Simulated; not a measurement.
# Sc2Fe4, PBE: a self-consistent calculation at fixed positions

Program: an electronic-structure code (development build), plane waves with its own PAW datasets. The cell is strained, with displaced atoms. It was generated, and needn't be a real material.

## Input

Lengths are in Å, energies in eV and positions fractional. Keys for the starting density, mixing and convergence are left out.

```yaml
crystal:
  lattice:
    - [0.009148, 3.346965, 3.494934]
    - [3.391198, -0.058094, 3.562176]
    - [3.352405, 3.375414, -0.0193]
  atoms:
    - { symbol: Sc, position: [8.8e-05, 0.986402, 0.010678] }
    - { symbol: Sc, position: [0.251699, 0.253995, 0.252932] }
    - { symbol: Fe, position: [0.620125, 0.620331, 0.630358], spin: 4, spin_axis: [1.0, 0.0, 0.0] }
    - { symbol: Fe, position: [0.129298, 0.621633, 0.620857], spin: 4, spin_axis: [-0.5, 0.86602, 0.0] }
    - { symbol: Fe, position: [0.638023, 0.614618, 0.131352], spin: 4, spin_axis: [-0.49999, -0.86603, 0.0] }
    - { symbol: Fe, position: [0.636951, 0.119165, 0.618101], spin: 4, spin_axis: [1.0, 1.0e-05, 0.0] }
kpoints:
  mp_grid: { grid: [5, 5, 5], shift: [0.5, 0.0, 0.0] }
magnetization:
  noncollinear: true
  spin_orbit: false
scf:
  occupations: { method: fermi_dirac, width: 0.0745 }
hamiltonian:
  pseudopotentials: { kind: paw }
  xc: pbe
basis:
  ecutwfc: 420
```

## Result

- Free energy: -22195.0896 eV per cell, -3699.1816 eV per atom (its zero depends on the PAW datasets)
- Energy extrapolated to zero smearing: -22195.0468 eV per cell
- Valence electrons: 86
- k-points at the start of the run: 63
- Spin: spinor wavefunctions
- Total spin moment of the cell: about (5.2, 0.1, 0.0) μB

Electrons near each atom are the smooth valence density's integral over a sphere (radii in Å: Sc 1.40, Fe 1.40). The spheres may overlap, only waves up to 11 Å⁻¹ are summed, and the values aren't ionic charges. The spin moments are the program's own, under a smooth weight round each atom that overlaps its neighbours', so an atom can show some of a neighbour's spin and they needn't add up to the total.

| Atom | Electrons | Spin moment (x, y, z), μB |
|---|---|---|
| Sc 1 | 9.81 | -0.32, -0.01, 0.00 |
| Sc 2 | 9.81 | -0.32, -0.01, 0.00 |
| Fe 3 | 16.13 | 1.53, 0.03, 0.00 |
| Fe 4 | 16.13 | 1.52, 0.03, 0.00 |
| Fe 5 | 16.12 | 1.53, 0.03, 0.00 |
| Fe 6 | 16.08 | 1.58, 0.03, 0.00 |

Long-wave Fourier components of the smooth valence density, as the integral over the cell of the density times exp(-iG·r), in electrons:

| h k l | d, Å | Re | Im |
|---|---|---|---|
| 0 1 0 | 4.022 | -11.7 | 10.7 |
| 0 0 1 | 3.962 | -11.6 | 9.46 |
| 1 1 1 | 3.933 | -10.8 | -10.0 |
| 1 0 0 | 3.921 | -9.79 | 11.5 |
| 1 1 0 | 3.537 | 1.08 | 0.89 |
| 1 0 1 | 3.389 | 1.06 | -0.36 |
| 0 1 1 | 3.367 | -0.76 | 0.41 |
| 0 1 -1 | 2.478 | 10.5 | 0.36 |
| 1 2 1 | 2.456 | 10.4 | -0.35 |
| 1 0 -1 | 2.422 | 10.2 | 0.78 |
| 2 1 1 | 2.417 | 10.1 | -2.80 |
| 1 -1 0 | 2.399 | 10.1 | -0.22 |
| 1 1 2 | 2.378 | 10.1 | 1.32 |
| 1 2 0 | 2.140 | 16.5 | 18.5 |

This state isn't known to be the ground state.
